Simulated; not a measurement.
# CoCl, a composed functional: a self-consistent calculation at fixed positions

Program: an electronic-structure code (development build), plane waves with its own PAW datasets. The cell is a known structure type with other elements put in, at an estimated volume. It was generated, and needn't be a real material.

## Input

Lengths are in Å, energies in eV and positions fractional. Keys for the starting density, mixing and convergence are left out.

```yaml
crystal:
  lattice:
    - [-2.65809745, 2.82720028, 0.0]
    - [2.65809745, 0.0, 3.01744223]
    - [2.65809745, 2.82720028, 0.0]
  atoms:
    - { symbol: Co, position: [0.0, 0.0, 0.0], spin: 3.0 }
    - { symbol: Cl, position: [0.5, 0.0, 0.5], spin: 0.0 }
kpoints:
  mp_grid: { grid: [3, 4, 3], shift: [0, 0, 0] }
magnetization:
  spin_polarized: true
scf:
  occupations: { method: fermi_dirac }
hamiltonian:
  pseudopotentials: { kind: paw }
  xc:
    exchange: pbe
    correlation: pbe
    exx: { coeff: 0.29, omega: 0.248 }
basis:
  ecutwfc: 420
```

## Result

The hybrid ran on the mesh above. Its free energy and density were then corrected to a 6×6×6 mesh, by adding the change that a PBE run showed between the two meshes.

- Free energy: -6205.0425 eV per cell, -3102.5212 eV per atom (its zero depends on the PAW datasets)
- Valence electrons: 24
- Spin: collinear
- Total spin moment of the cell: about 2.0 μB

Electrons near each atom are the smooth valence density's integral over a sphere (radii in Å: Co 1.39, Cl 1.28). The spheres may overlap, only waves up to 11 Å⁻¹ are summed, and the values aren't ionic charges. The spin moments are the program's own, from other spheres that don't overlap.

| Atom | Electrons | Spin moment, μB |
|---|---|---|
| Co 1 | 15.81 | 1.93 |
| Cl 2 | 6.19 | 0.03 |

Long-wave Fourier components of the smooth valence density, as its integral over the cell times exp(-iG·r), in electrons:

| h k l | d, Å | Re | Im |
|---|---|---|---|
| 0 0 1 | 3.260 | 9.19 | 0.00 |
| 0 1 1 | 3.260 | 9.19 | 0.00 |
| 1 0 0 | 3.260 | 9.19 | 0.00 |
| 1 -1 0 | 3.260 | 9.19 | 0.00 |
| 0 1 0 | 3.017 | 16.2 | 0.00 |
| 1 0 1 | 2.827 | 15.4 | 0.00 |
| 1 -1 -1 | 2.658 | 14.7 | 0.00 |
| 1 1 1 | 2.063 | 11.6 | 0.00 |
| 1 -1 1 | 2.063 | 11.6 | 0.00 |
| 1 0 -1 | 1.995 | 11.1 | 0.00 |
| 1 -2 -1 | 1.995 | 11.2 | 0.00 |
| 0 1 2 | 1.937 | 10.8 | 0.00 |
| 2 -1 0 | 1.937 | 10.8 | 0.00 |
| 0 1 -1 | 1.785 | 8.04 | 0.00 |

This state isn't known to be the ground state.
